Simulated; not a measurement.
# Sr2Co2O6, r2SCAN +U: a self-consistent calculation at fixed positions

Program: an electronic-structure code (development build), plane waves with its own PAW datasets. The cell matches entry 1551939 of the Crystallography Open Database, at 0.970 times its volume per atom.

## Input

Lengths are in Å, energies in eV and positions fractional. Keys for the starting density, mixing and convergence are left out.

```yaml
crystal:
  lattice:
    - [3.79034134, 0.0, 0.0]
    - [0.0, 3.79034134, 0.0]
    - [0.0, 0.0, 7.58068269]
  atoms:
    - { symbol: Sr, position: [0.0, 0.0, 0.0] }
    - { symbol: Sr, position: [0.0, 0.0, 0.5] }
    - { symbol: Co, position: [0.5, 0.5, 0.25], spin: 3.0 }
    - { symbol: Co, position: [0.5, 0.5, 0.75], spin: 3.0 }
    - { symbol: O, position: [0.5, 0.5, 0.0] }
    - { symbol: O, position: [0.5, 0.5, 0.5] }
    - { symbol: O, position: [0.0, 0.5, 0.25] }
    - { symbol: O, position: [0.0, 0.5, 0.75] }
    - { symbol: O, position: [0.5, 0.0, 0.25] }
    - { symbol: O, position: [0.5, 0.0, 0.75] }
kpoints:
  mp_grid: { grid: [5, 5, 3], shift: [0.5, 0.5, 0.0] }
magnetization:
  spin_polarized: true
scf:
  occupations: { method: fermi_dirac }
hamiltonian:
  pseudopotentials: { kind: paw }
  xc: r2scan
  hubbard:
    projectors: atomic
    sites: [{ species: Co, l: d, u: 5.43, j: 0.96 }]
basis:
  ecutwfc: 500
```

## Result

- Free energy: -20783.8624 eV per cell, -2078.3862 eV per atom (its zero depends on the PAW datasets)
- Energy extrapolated to zero smearing: -20783.7947 eV per cell
- Valence electrons: 90
- k-points at the start of the run: 38 (the crystal's symmetry wasn't imposed)
- Spin: collinear
- Total spin moment of the cell: about 4.8 μB

Electrons near each atom are the smooth valence density's integral over a sphere (radii in Å: Sr 1.40, Co 1.39, O 0.95). The spheres may overlap, only waves up to 11 Å⁻¹ are summed, and the values aren't ionic charges. The spin moments are the program's own, from other spheres that don't overlap.

| Atom | Electrons | Spin moment, μB |
|---|---|---|
| Sr 1 | 8.12 | 0.01 |
| Sr 2 | 8.12 | 0.01 |
| Co 3 | 17.78 | 2.19 |
| Co 4 | 17.78 | 2.19 |
| O 5 | 5.71 | -0.09 |
| O 6 | 5.71 | -0.09 |
| O 7 | 5.70 | 0.04 |
| O 8 | 5.70 | 0.04 |
| O 9 | 5.70 | 0.04 |
| O 10 | 5.70 | 0.04 |

Long-wave Fourier components of the smooth valence density, as its integral over the cell times exp(-iG·r), in electrons:

| h k l | d, Å | Re | Im |
|---|---|---|---|
| 0 0 2 | 3.790 | -25.4 | 0.00 |
| 0 1 0 | 3.790 | -25.4 | 0.00 |
| 1 0 0 | 3.790 | -25.4 | 0.00 |
| 0 1 2 | 2.680 | 22.9 | 0.00 |
| 0 1 -2 | 2.680 | 22.9 | 0.00 |
| 1 0 2 | 2.680 | 22.9 | 0.00 |
| 1 0 -2 | 2.680 | 22.9 | 0.00 |
| 1 1 0 | 2.680 | 22.8 | 0.00 |
| 1 -1 0 | 2.680 | 22.8 | 0.00 |
| 1 1 1 | 2.527 | 0.00 | 0.06 |
| 1 1 -1 | 2.527 | 0.00 | -0.06 |
| 1 -1 1 | 2.527 | 0.00 | -0.06 |
| 1 -1 -1 | 2.527 | 0.00 | 0.06 |
| 1 1 2 | 2.188 | 5.69 | 0.00 |

This state isn't known to be the ground state.
